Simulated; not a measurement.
# Th2Br8, a composed functional: a self-consistent calculation at fixed positions

Program: an electronic-structure code (development build), plane waves with its own PAW datasets. The cell is strained, with displaced atoms. It was generated, and needn't be a real material.

## Input

Lengths are in Å, energies in eV and positions fractional. Keys for the starting density, mixing and convergence are left out.

```yaml
crystal:
  lattice:
    - [-4.553372, 4.534503, 4.036324]
    - [4.548995, -4.524389, 4.019978]
    - [4.559894, 4.53091, -4.024915]
  atoms:
    - { symbol: Th, position: [0.982464, 0.984364, 0.99492] }
    - { symbol: Th, position: [0.741123, 0.245103, 0.501665] }
    - { symbol: Br, position: [0.216074, 0.93058, 0.314417] }
    - { symbol: Br, position: [0.659189, 0.843802, 0.213097] }
    - { symbol: Br, position: [0.633083, 0.897744, 0.72388] }
    - { symbol: Br, position: [0.688089, 0.483138, 0.812586] }
    - { symbol: Br, position: [0.546327, 0.326084, 0.223054] }
    - { symbol: Br, position: [0.087425, 0.7967, 0.737625] }
    - { symbol: Br, position: [0.105879, 0.318215, 0.782342] }
    - { symbol: Br, position: [0.080856, 0.350646, 0.278656] }
kpoints:
  mp_grid: { grid: [3, 3, 3], shift: [0.0, 0.0, 0.0] }
magnetization:
  spin_polarized: false
scf:
  occupations: { method: cold, width: 0.0348 }
  lower_state_search: "off"
hamiltonian:
  pseudopotentials: { kind: paw }
  xc:
    exchange: { pbe: { weight: 1.0, kappa: 0.767, mu: 0.1663 } }
    correlation: { pbe: { weight: 1.0, beta: 0.0832 } }
basis:
  ecutwfc: 420
```

## Result

- Free energy: -48241.9439 eV per cell, -4824.1944 eV per atom (its zero depends on the PAW datasets)
- Energy extrapolated to zero smearing: -48241.9439 eV per cell
- Valence electrons: 80
- k-points at the start of the run: 14
- Spin: not polarised

Electrons near each atom are the smooth valence density's integral over a sphere (radii in Å: Th 1.40, Br 1.40). The spheres may overlap, only waves up to 11 Å⁻¹ are summed, and the values aren't ionic charges.

| Atom | Electrons |
|---|---|
| Th 1 | 8.73 |
| Th 2 | 8.56 |
| Br 3 | 6.12 |
| Br 4 | 6.08 |
| Br 5 | 6.24 |
| Br 6 | 6.14 |
| Br 7 | 6.18 |
| Br 8 | 6.19 |
| Br 9 | 6.15 |
| Br 10 | 6.18 |

Long-wave Fourier components of the smooth valence density, as its integral over the cell times exp(-iG·r), in electrons:

| h k l | d, Å | Re | Im |
|---|---|---|---|
| 0 0 1 | 6.430 | 1.04 | 0.46 |
| 1 -1 0 | 6.421 | 2.44 | -0.17 |
| 1 0 -1 | 6.038 | 10.7 | -8.79 |
| 0 1 0 | 6.031 | 9.41 | -7.10 |
| 1 0 0 | 6.029 | 9.13 | 10.6 |
| 0 1 -1 | 6.014 | 9.38 | 10.4 |
| 1 -1 -1 | 4.554 | 15.9 | 0.56 |
| 1 -1 1 | 4.533 | 15.1 | 0.02 |
| 1 1 -1 | 4.028 | -0.35 | 0.61 |
| 0 1 1 | 3.634 | -1.95 | 2.27 |
| 1 0 -2 | 3.634 | -0.22 | 0.46 |
| 2 -1 -1 | 3.634 | 0.03 | 1.84 |
| 1 0 1 | 3.628 | 0.84 | 2.86 |
| 1 -2 0 | 3.628 | 0.68 | -2.12 |

This state isn't known to be the ground state.
